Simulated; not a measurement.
# N8Zn4Ge4, RPBE: a self-consistent calculation at fixed positions

Program: an electronic-structure code (development build), plane waves with its own PAW datasets. The cell is a slab in vacuum. It was generated, and needn't be a real material.

## Input

Lengths are in Å, energies in eV and positions fractional. Keys for the starting density, mixing and convergence are left out.

```yaml
crystal:
  lattice:
    - [5.503027, 0.0, 0.0]
    - [-0.079471, -8.383942, 0.0]
    - [0.0, 0.0, 20.59683649]
  atoms:
    - { symbol: "N", position: [0.073087, 0.79597, 0.56137295] }
    - { symbol: "N", position: [0.933901, 0.859982, 0.41268474] }
    - { symbol: "N", position: [0.431425, 0.302357, 0.560344] }
    - { symbol: "N", position: [0.567908, 0.359883, 0.4153483] }
    - { symbol: Zn, position: [0.078667, 0.35679, 0.53632691] }
    - { symbol: Zn, position: [0.919516, 0.012419, 0.58731527] }
    - { symbol: Zn, position: [0.418652, 0.856212, 0.53541168] }
    - { symbol: Zn, position: [0.587471, 0.513058, 0.58546743] }
    - { symbol: Ge, position: [0.079967, 0.057459, 0.43750098] }
    - { symbol: Ge, position: [0.921971, 0.708562, 0.48554465] }
    - { symbol: Ge, position: [0.415847, 0.548969, 0.4349606] }
    - { symbol: Ge, position: [0.581973, 0.203126, 0.48371577] }
    - { symbol: "N", position: [0.088368, 0.517046, 0.46229275] }
    - { symbol: "N", position: [0.905094, 0.155089, 0.50587082] }
    - { symbol: "N", position: [0.405034, 0.023168, 0.46317481] }
    - { symbol: "N", position: [0.590369, 0.655109, 0.50559365] }
kpoints:
  mp_grid: { grid: [3, 2, 1], shift: [0.5, 0.5, 0.0] }
magnetization:
  spin_polarized: false
scf:
  occupations: { method: cold, width: 0.061 }
  lower_state_search: "off"
hamiltonian:
  pseudopotentials: { kind: paw }
  xc: rpbe
efield:
  axis: 3
  dipole_correction: true
  amplitude: -0.266
basis:
  ecutwfc: 420
```

## Result

- Free energy: -33573.6766 eV per cell, -2098.3548 eV per atom (its zero depends on the PAW datasets)
- Energy extrapolated to zero smearing: -33573.6797 eV per cell
- Valence electrons: 144
- k-points at the start of the run: 3
- Spin: not polarised

Electrons near each atom are the smooth valence density's integral over a sphere (radii in Å: N 1.02, Zn 1.40, Ge 1.40). The spheres may overlap, only waves up to 11 Å⁻¹ are summed, and the values aren't ionic charges.

| Atom | Electrons |
|---|---|
| N 1 | 4.72 |
| N 2 | 4.66 |
| N 3 | 4.69 |
| N 4 | 4.74 |
| Zn 5 | 11.45 |
| Zn 6 | 11.11 |
| Zn 7 | 11.46 |
| Zn 8 | 11.20 |
| Ge 9 | 13.47 |
| Ge 10 | 13.74 |
| Ge 11 | 13.45 |
| Ge 12 | 13.90 |
| N 13 | 4.82 |
| N 14 | 4.96 |
| N 15 | 4.89 |
| N 16 | 4.90 |

Long-wave Fourier components of the smooth valence density, as its integral over the cell times exp(-iG·r), in electrons:

| h k l | d, Å | Re | Im |
|---|---|---|---|
| 0 0 1 | 20.597 | -134 | 0.71 |
| 0 0 2 | 10.298 | 106 | -0.51 |
| 0 1 0 | 8.384 | -0.04 | -0.58 |
| 0 1 1 | 7.765 | -0.29 | 0.75 |
| 0 1 -1 | 7.765 | 0.33 | 0.39 |
| 0 0 3 | 6.866 | -69.2 | -1.03 |
| 0 1 2 | 6.502 | 0.69 | -0.73 |
| 0 1 -2 | 6.502 | -0.59 | -0.32 |
| 1 0 0 | 5.503 | 0.59 | 0.02 |
| 1 0 1 | 5.316 | -4.89 | 0.86 |
| 1 0 -1 | 5.316 | 3.89 | 0.12 |
| 0 1 3 | 5.312 | -1.20 | 0.39 |
| 0 1 -3 | 5.312 | 0.73 | 0.40 |
| 0 0 4 | 5.149 | 31.9 | 3.64 |

This state isn't known to be the ground state.
